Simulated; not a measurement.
# Co4Zn4As4, BLYP: a self-consistent calculation at fixed positions

Program: an electronic-structure code (development build), plane waves with its own PAW datasets. The cell is a known structure type with other elements put in, then strained and with its atoms displaced. It was generated, and needn't be a real material.

## Input

Lengths are in Å, energies in eV and positions fractional. Keys for the starting density, mixing and convergence are left out.

```yaml
crystal:
  lattice:
    - [6.101499, -0.191929, 0.129861]
    - [-0.113085, 3.562107, 0.08679]
    - [0.146871, 0.166596, 6.852003]
  atoms:
    - { symbol: Co, position: [0.089402, 0.199398, 0.449235] }
    - { symbol: Co, position: [0.404726, 0.74893, 0.948714] }
    - { symbol: Co, position: [0.663723, 0.216456, 0.039391] }
    - { symbol: Co, position: [0.866461, 0.644661, 0.586117] }
    - { symbol: Zn, position: [0.05248, 0.234387, 0.822247] }
    - { symbol: Zn, position: [0.503704, 0.770053, 0.300239] }
    - { symbol: Zn, position: [0.519216, 0.261204, 0.625452] }
    - { symbol: Zn, position: [0.024869, 0.755363, 0.154172] }
    - { symbol: As, position: [0.759177, 0.246103, 0.393932] }
    - { symbol: As, position: [0.747502, 0.83545, 0.849175] }
    - { symbol: As, position: [0.255742, 0.285735, 0.153845] }
    - { symbol: As, position: [0.225635, 0.716008, 0.656831] }
kpoints:
  mp_grid: { grid: [3, 5, 3], shift: [0.0, 0.5, 0.0] }
magnetization:
  spin_polarized: false
scf:
  occupations: { method: fermi_dirac, width: 0.1057 }
  lower_state_search: "off"
hamiltonian:
  pseudopotentials: { kind: paw }
  xc: blyp
basis:
  ecutwfc: 420
```

## Result

- Free energy: -53309.2420 eV per cell, -4442.4368 eV per atom (its zero depends on the PAW datasets)
- Energy extrapolated to zero smearing: -53309.1006 eV per cell
- Valence electrons: 176
- k-points at the start of the run: 23
- Spin: not polarised

Electrons near each atom are the smooth valence density's integral over a sphere (radii in Å: Co 1.39, Zn 1.40, As 1.40). The spheres may overlap, only waves up to 11 Å⁻¹ are summed, and the values aren't ionic charges.

| Atom | Electrons |
|---|---|
| Co 1 | 17.53 |
| Co 2 | 17.40 |
| Co 3 | 17.35 |
| Co 4 | 17.86 |
| Zn 5 | 11.96 |
| Zn 6 | 11.65 |
| Zn 7 | 11.82 |
| Zn 8 | 11.70 |
| As 9 | 15.23 |
| As 10 | 15.30 |
| As 11 | 14.83 |
| As 12 | 14.81 |

Long-wave Fourier components of the smooth valence density, as its integral over the cell times exp(-iG·r), in electrons:

| h k l | d, Å | Re | Im |
|---|---|---|---|
| 0 0 1 | 6.841 | -0.91 | 5.32 |
| 1 0 0 | 6.088 | 4.21 | 4.47 |
| 1 0 1 | 4.653 | -25.4 | -0.25 |
| 1 0 -1 | 4.449 | -17.6 | -6.86 |
| 0 1 0 | 3.553 | 1.48 | -3.47 |
| 0 0 2 | 3.420 | 14.7 | -6.48 |
| 0 1 1 | 3.221 | -8.88 | 6.73 |
| 1 -1 0 | 3.159 | -7.79 | 10.3 |
| 0 1 -1 | 3.090 | 26.5 | 12.2 |
| 2 0 0 | 3.044 | -5.74 | -9.98 |
| 1 0 2 | 3.041 | -17.4 | 8.50 |
| 1 1 0 | 2.986 | 1.77 | -2.28 |
| 1 0 -2 | 2.926 | 11.1 | 14.3 |
| 1 -1 -1 | 2.892 | -6.03 | 14.0 |

This state isn't known to be the ground state.
